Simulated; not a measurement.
# In8Pt2Yb2, PBE: a self-consistent calculation at fixed positions

Program: an electronic-structure code (development build), plane waves with its own PAW datasets. The cell is strained, with displaced atoms. It was generated, and needn't be a real material.

## Input

Lengths are in Å, energies in eV and positions fractional. Keys for the starting density, mixing and convergence are left out.

```yaml
crystal:
  lattice:
    - [4.487337, -0.019377, -0.028603]
    - [2.279742, -8.226494, 0.035811]
    - [0.048364, 0.045516, -7.503126]
  atoms:
    - { symbol: In, position: [0.49243, 0.004693, 0.019751] }
    - { symbol: In, position: [0.48006, 0.992684, 0.507068] }
    - { symbol: Pt, position: [0.788589, 0.458807, 0.741047] }
    - { symbol: Pt, position: [0.213443, 0.534528, 0.231871] }
    - { symbol: In, position: [0.314093, 0.358101, 0.94625] }
    - { symbol: In, position: [0.622906, 0.658308, 0.457279] }
    - { symbol: In, position: [0.706949, 0.637114, 0.057121] }
    - { symbol: In, position: [0.321091, 0.350661, 0.582385] }
    - { symbol: Yb, position: [0.097946, 0.740219, 0.770591] }
    - { symbol: Yb, position: [0.835549, 0.266279, 0.250451] }
    - { symbol: In, position: [0.897453, 0.135281, 0.733605] }
    - { symbol: In, position: [0.046579, 0.84758, 0.256647] }
kpoints:
  mp_grid: { grid: [4, 3, 3], shift: [0.0, 0.0, 0.5] }
magnetization:
  spin_polarized: false
scf:
  occupations: { method: fermi_dirac }
  lower_state_search: "off"
hamiltonian:
  pseudopotentials: { kind: paw }
  xc: pbe
basis:
  ecutwfc: 420
```

## Result

- Free energy: -97423.1656 eV per cell, -8118.5971 eV per atom (its zero depends on the PAW datasets)
- Energy extrapolated to zero smearing: -97423.0170 eV per cell
- Valence electrons: 188
- k-points at the start of the run: 19
- Spin: not polarised

Electrons near each atom are the smooth valence density's integral over a sphere (radii in Å: In 1.40, Pt 1.40, Yb 1.40). The spheres may overlap, only waves up to 11 Å⁻¹ are summed, and the values aren't ionic charges.

| Atom | Electrons |
|---|---|
| In 1 | 11.44 |
| In 2 | 11.50 |
| Pt 3 | 17.14 |
| Pt 4 | 17.14 |
| In 5 | 11.67 |
| In 6 | 11.57 |
| In 7 | 11.65 |
| In 8 | 11.64 |
| Yb 9 | 22.00 |
| Yb 10 | 21.97 |
| In 11 | 11.54 |
| In 12 | 11.56 |

Long-wave Fourier components of the smooth valence density, as its integral over the cell times exp(-iG·r), in electrons:

| h k l | d, Å | Re | Im |
|---|---|---|---|
| 0 1 0 | 8.216 | -26.5 | 0.54 |
| 0 0 1 | 7.502 | 2.53 | 1.37 |
| 0 1 -1 | 5.574 | 1.28 | 2.01 |
| 0 1 1 | 5.507 | -9.01 | 1.20 |
| 1 1 0 | 4.338 | 7.21 | 6.68 |
| 1 0 0 | 4.319 | 12.5 | 5.23 |
| 0 2 0 | 4.108 | -8.89 | 2.68 |
| 1 1 1 | 3.771 | -8.06 | 4.04 |
| 1 0 1 | 3.768 | 9.63 | 2.41 |
| 0 0 2 | 3.751 | -35.8 | -7.07 |
| 1 1 -1 | 3.741 | 1.34 | 11.4 |
| 1 0 -1 | 3.718 | 0.30 | -6.40 |
| 0 2 -1 | 3.622 | 2.28 | -1.73 |
| 0 2 1 | 3.585 | 0.41 | -1.50 |

This state isn't known to be the ground state.
